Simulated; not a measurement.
# Sm2O2Cl2, PBE: a self-consistent calculation at fixed positions

Program: an electronic-structure code (development build), plane waves with its own PAW datasets. The cell is strained, with displaced atoms. It was generated, and needn't be a real material.

## Input

Lengths are in Å, energies in eV and positions fractional. Keys for the starting density, mixing and convergence are left out.

```yaml
crystal:
  lattice:
    - [3.993617, -0.166817, 0.007405]
    - [-0.166817, 3.944055, 0.032034]
    - [0.012499, 0.054068, 6.657826]
  atoms:
    - { symbol: Sm, position: [0.965576, 0.476578, 0.180322] }
    - { symbol: Sm, position: [0.491486, 0.009356, 0.856725] }
    - { symbol: O, position: [0.970191, 0.002762, 0.019604] }
    - { symbol: O, position: [0.499872, 0.50673, 0.986088] }
    - { symbol: Cl, position: [0.017809, 0.489866, 0.632562] }
    - { symbol: Cl, position: [0.52946, 0.036198, 0.367875] }
kpoints:
  mp_grid: { grid: [5, 5, 3], shift: [0.0, 0.0, 0.0] }
magnetization:
  spin_polarized: false
scf:
  occupations: { method: fermi_dirac }
  lower_state_search: "off"
hamiltonian:
  pseudopotentials: { kind: paw }
  xc: pbe
basis:
  ecutwfc: 420
```

## Result

- Free energy: -19785.8371 eV per cell, -3297.6395 eV per atom (its zero depends on the PAW datasets)
- Energy extrapolated to zero smearing: -19785.1431 eV per cell
- Valence electrons: 58
- k-points at the start of the run: 38
- Spin: not polarised

Electrons near each atom are the smooth valence density's integral over a sphere (radii in Å: Sm 1.40, O 0.95, Cl 1.28). The spheres may overlap, only waves up to 11 Å⁻¹ are summed, and the values aren't ionic charges.

| Atom | Electrons |
|---|---|
| Sm 1 | 13.82 |
| Sm 2 | 13.91 |
| O 3 | 5.75 |
| O 4 | 5.75 |
| Cl 5 | 6.24 |
| Cl 6 | 6.28 |

Long-wave Fourier components of the smooth valence density, as its integral over the cell times exp(-iG·r), in electrons:

| h k l | d, Å | Re | Im |
|---|---|---|---|
| 0 0 1 | 6.657 | 17.4 | -1.84 |
| 1 0 0 | 3.983 | -0.25 | 3.07 |
| 0 1 0 | 3.933 | -0.04 | -3.49 |
| 1 0 1 | 3.425 | 1.21 | -9.85 |
| 0 1 1 | 3.411 | 0.63 | 9.11 |
| 1 0 -1 | 3.411 | -5.49 | 12.4 |
| 0 1 -1 | 3.362 | 3.35 | -9.09 |
| 0 0 2 | 3.329 | 0.47 | 1.60 |
| 1 -1 0 | 2.924 | -14.8 | 0.01 |
| 1 1 0 | 2.688 | -12.3 | -0.82 |
| 1 -1 -1 | 2.686 | 4.37 | -0.89 |
| 1 -1 1 | 2.669 | 3.96 | 0.89 |
| 0 1 2 | 2.562 | 2.93 | 17.3 |
| 1 0 2 | 2.560 | -2.10 | -19.9 |

This state isn't known to be the ground state.
